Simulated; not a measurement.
# Si2Pb2Zr2, ωPBEh: a self-consistent calculation at fixed positions

Program: an electronic-structure code (development build), plane waves with its own PAW datasets. The cell is a known structure type with other elements put in, at an estimated volume. It was generated, and needn't be a real material.

## Input

Lengths are in Å, energies in eV and positions fractional. Keys for the starting density, mixing and convergence are left out.

```yaml
crystal:
  lattice:
    - [3.760975, 0.0, 0.0]
    - [0.0, 3.760975, 0.0]
    - [0.0, 0.0, 8.67598]
  atoms:
    - { symbol: Si, position: [0.0, 0.0, 0.0] }
    - { symbol: Si, position: [0.5, 0.5, 0.0] }
    - { symbol: Pb, position: [0.5, 0.0, 0.6219] }
    - { symbol: Pb, position: [0.0, 0.5, 0.3781] }
    - { symbol: Zr, position: [0.5, 0.0, 0.2574] }
    - { symbol: Zr, position: [0.0, 0.5, 0.7426] }
kpoints:
  mp_grid: { grid: [3, 3, 1], shift: [0, 0, 0] }
magnetization:
  spin_polarized: false
scf:
  occupations: { method: fermi_dirac }
hamiltonian:
  pseudopotentials: { kind: paw }
  xc: wpbeh
basis:
  ecutwfc: 420
```

## Result

The hybrid ran on the mesh above. Its free energy and density were then corrected to a 5×5×2 mesh, by adding the change that a PBE run showed between the two meshes.

- Free energy: -33439.4460 eV per cell, -5573.2410 eV per atom (its zero depends on the PAW datasets)
- Valence electrons: 60
- k-points at the start of the run: 3
- Spin: not polarised

Electrons near each atom are the smooth valence density's integral over a sphere (radii in Å: Si 1.40, Pb 1.40, Zr 1.40). The spheres may overlap, only waves up to 11 Å⁻¹ are summed, and the values aren't ionic charges.

| Atom | Electrons |
|---|---|
| Si 1 | 3.29 |
| Si 2 | 3.29 |
| Pb 3 | 12.32 |
| Pb 4 | 12.32 |
| Zr 5 | 10.09 |
| Zr 6 | 10.09 |

Long-wave Fourier components of the smooth valence density, as its integral over the cell times exp(-iG·r), in electrons:

| h k l | d, Å | Re | Im |
|---|---|---|---|
| 0 0 1 | 8.676 | -12.6 | 0.00 |
| 0 0 2 | 4.338 | -11.4 | 0.00 |
| 0 1 1 | 3.451 | 0.00 | -1.75 |
| 0 1 -1 | 3.451 | 0.00 | 1.75 |
| 1 0 1 | 3.451 | 0.00 | 1.75 |
| 1 0 -1 | 3.451 | 0.00 | -1.75 |
| 0 0 3 | 2.892 | 12.9 | 0.00 |
| 0 1 2 | 2.842 | 0.00 | -13.1 |
| 0 1 -2 | 2.842 | 0.00 | 13.1 |
| 1 0 2 | 2.842 | 0.00 | 13.1 |
| 1 0 -2 | 2.842 | 0.00 | -13.1 |
| 1 1 0 | 2.659 | -21.5 | 0.00 |
| 1 -1 0 | 2.659 | -21.5 | 0.00 |
| 1 1 1 | 2.543 | 10.3 | 0.00 |

This state isn't known to be the ground state.
